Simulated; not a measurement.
# K2F6FeNa, r2SCAN: a self-consistent calculation at fixed positions

Program: an electronic-structure code (development build), plane waves with its own PAW datasets. The cell is a known structure type with other elements put in, at an estimated volume. It was generated, and needn't be a real material.

## Input

Lengths are in Å, energies in eV and positions fractional. Keys for the starting density, mixing and convergence are left out.

```yaml
crystal:
  lattice:
    - [0.0, 4.19926628, 4.19926628]
    - [4.19926628, 0.0, 4.19926628]
    - [4.19926628, 4.19926628, 0.0]
  atoms:
    - { symbol: K, position: [0.25, 0.25, 0.25] }
    - { symbol: K, position: [0.75, 0.75, 0.75] }
    - { symbol: F, position: [0.762, 0.238, 0.238] }
    - { symbol: F, position: [0.238, 0.762, 0.238] }
    - { symbol: F, position: [0.238, 0.762, 0.762] }
    - { symbol: F, position: [0.762, 0.238, 0.762] }
    - { symbol: F, position: [0.238, 0.238, 0.762] }
    - { symbol: F, position: [0.762, 0.762, 0.238] }
    - { symbol: Fe, position: [0.0, 0.0, 0.0], spin: 4.0 }
    - { symbol: Na, position: [0.5, 0.5, 0.5] }
kpoints:
  mp_grid: { grid: [4, 4, 4], shift: [0.0, 0.0, 0.0] }
magnetization:
  spin_polarized: true
scf:
  occupations: { method: fermi_dirac, width: 0.0667 }
hamiltonian:
  pseudopotentials: { kind: paw }
  xc: r2scan
basis:
  ecutwfc: 500
```

## Result

- Free energy: -13929.9480 eV per cell, -1392.9948 eV per atom (its zero depends on the PAW datasets)
- Energy extrapolated to zero smearing: -13929.9480 eV per cell
- Valence electrons: 85
- k-points at the start of the run: 8
- Spin: collinear
- Total spin moment of the cell: about 5.0 μB

Electrons near each atom are the smooth valence density's integral over a sphere (radii in Å: K 1.40, F 0.96, Fe 1.40, Na 1.40). The spheres may overlap, only waves up to 11 Å⁻¹ are summed, and the values aren't ionic charges. The spin moments are the program's own, from other spheres that don't overlap.

| Atom | Electrons | Spin moment, μB |
|---|---|---|
| K 1 | 7.79 | 0.00 |
| K 2 | 7.79 | 0.00 |
| F 3 | 6.73 | 0.10 |
| F 4 | 6.73 | 0.10 |
| F 5 | 6.73 | 0.10 |
| F 6 | 6.73 | 0.10 |
| F 7 | 6.73 | 0.10 |
| F 8 | 6.73 | 0.10 |
| Fe 9 | 15.50 | 4.07 |
| Na 10 | 8.61 | 0.00 |

Long-wave Fourier components of the smooth valence density, as its integral over the cell times exp(-iG·r), in electrons:

| h k l | d, Å | Re | Im |
|---|---|---|---|
| 0 0 1 | 4.849 | 8.56 | 0.00 |
| 0 1 0 | 4.849 | 8.56 | 0.00 |
| 1 0 0 | 4.849 | 8.56 | 0.00 |
| 1 1 1 | 4.849 | 8.56 | 0.00 |
| 0 1 1 | 4.199 | 20.2 | 0.00 |
| 1 0 1 | 4.199 | 20.2 | 0.00 |
| 1 1 0 | 4.199 | 20.2 | 0.00 |
| 0 1 -1 | 2.969 | 16.9 | 0.00 |
| 1 0 -1 | 2.969 | 16.9 | 0.00 |
| 1 1 2 | 2.969 | 16.9 | 0.00 |
| 1 2 1 | 2.969 | 16.9 | 0.00 |
| 1 -1 0 | 2.969 | 16.9 | 0.00 |
| 2 1 1 | 2.969 | 16.9 | 0.00 |
| 0 1 2 | 2.532 | 3.10 | 0.00 |

This state isn't known to be the ground state.
